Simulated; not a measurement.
# SrCuB2O6, PBE: a self-consistent calculation at fixed positions

Program: an electronic-structure code (development build), plane waves with its own PAW datasets. The cell is a known structure type with other elements put in, at an estimated volume. It was generated, and needn't be a real material.

## Input

Lengths are in Å, energies in eV and positions fractional. Keys for the starting density, mixing and convergence are left out.

```yaml
crystal:
  lattice:
    - [2.478779, -4.293371, 0.0]
    - [-2.478779, 1.43112, 5.393]
    - [-2.478779, -4.293371, 0.0]
  atoms:
    - { symbol: Sr, position: [0.0, 0.0, 0.0] }
    - { symbol: Cu, position: [0.0, 0.5, 0.5], spin: 1.0 }
    - { symbol: B, position: [0.5316, 0.2974, 0.2342] }
    - { symbol: B, position: [0.4684, 0.7026, 0.7658] }
    - { symbol: O, position: [0.7131, 0.2905, 0.9233] }
    - { symbol: O, position: [0.2138, 0.2905, 0.3636] }
    - { symbol: O, position: [0.6541, 0.2905, 0.4226] }
    - { symbol: O, position: [0.2869, 0.7095, 0.0767] }
    - { symbol: O, position: [0.7862, 0.7095, 0.6364] }
    - { symbol: O, position: [0.3459, 0.7095, 0.5774] }
kpoints:
  mp_grid: { grid: [5, 4, 4], shift: [0.0, 0.0, 0.5] }
magnetization:
  spin_polarized: true
scf:
  occupations: { method: fermi_dirac }
hamiltonian:
  pseudopotentials: { kind: paw }
  xc: pbe
basis:
  ecutwfc: 420
```

## Result

- Free energy: -13888.5011 eV per cell, -1388.8501 eV per atom (its zero depends on the PAW datasets)
- Energy extrapolated to zero smearing: -13888.4123 eV per cell
- Valence electrons: 71
- k-points at the start of the run: 40
- Spin: collinear, with every site's spin moment under 0.01 μB

Electrons near each atom are the smooth valence density's integral over a sphere (radii in Å: Sr 1.40, Cu 1.40, B 1.15, O 0.95). The spheres may overlap, only waves up to 11 Å⁻¹ are summed, and the values aren't ionic charges.

| Atom | Electrons |
|---|---|
| Sr 1 | 7.90 |
| Cu 2 | 19.82 |
| B 3 | 5.63 |
| B 4 | 5.63 |
| O 5 | 5.84 |
| O 6 | 5.84 |
| O 7 | 5.84 |
| O 8 | 5.84 |
| O 9 | 5.84 |
| O 10 | 5.84 |

Long-wave Fourier components of the smooth valence density, as its integral over the cell times exp(-iG·r), in electrons:

| h k l | d, Å | Re | Im |
|---|---|---|---|
| 0 1 0 | 5.393 | -19.3 | 0.00 |
| 0 0 1 | 4.150 | -16.3 | 0.00 |
| 1 0 1 | 4.150 | -16.3 | 0.00 |
| 1 -1 0 | 4.150 | -16.3 | 0.00 |
| 1 -1 1 | 3.792 | 12.5 | 0.00 |
| 0 1 1 | 3.792 | 12.5 | 0.00 |
| 1 0 0 | 3.792 | 12.5 | 0.00 |
| 0 1 -1 | 2.944 | 28.8 | 0.00 |
| 1 1 1 | 2.944 | 28.8 | 0.00 |
| 1 -2 0 | 2.944 | 28.8 | 0.00 |
| 0 2 0 | 2.696 | -6.04 | 0.00 |
| 1 -2 1 | 2.584 | -0.92 | 0.00 |
| 0 2 1 | 2.584 | -0.92 | 0.00 |
| 1 1 0 | 2.584 | -0.93 | 0.00 |

This state isn't known to be the ground state.
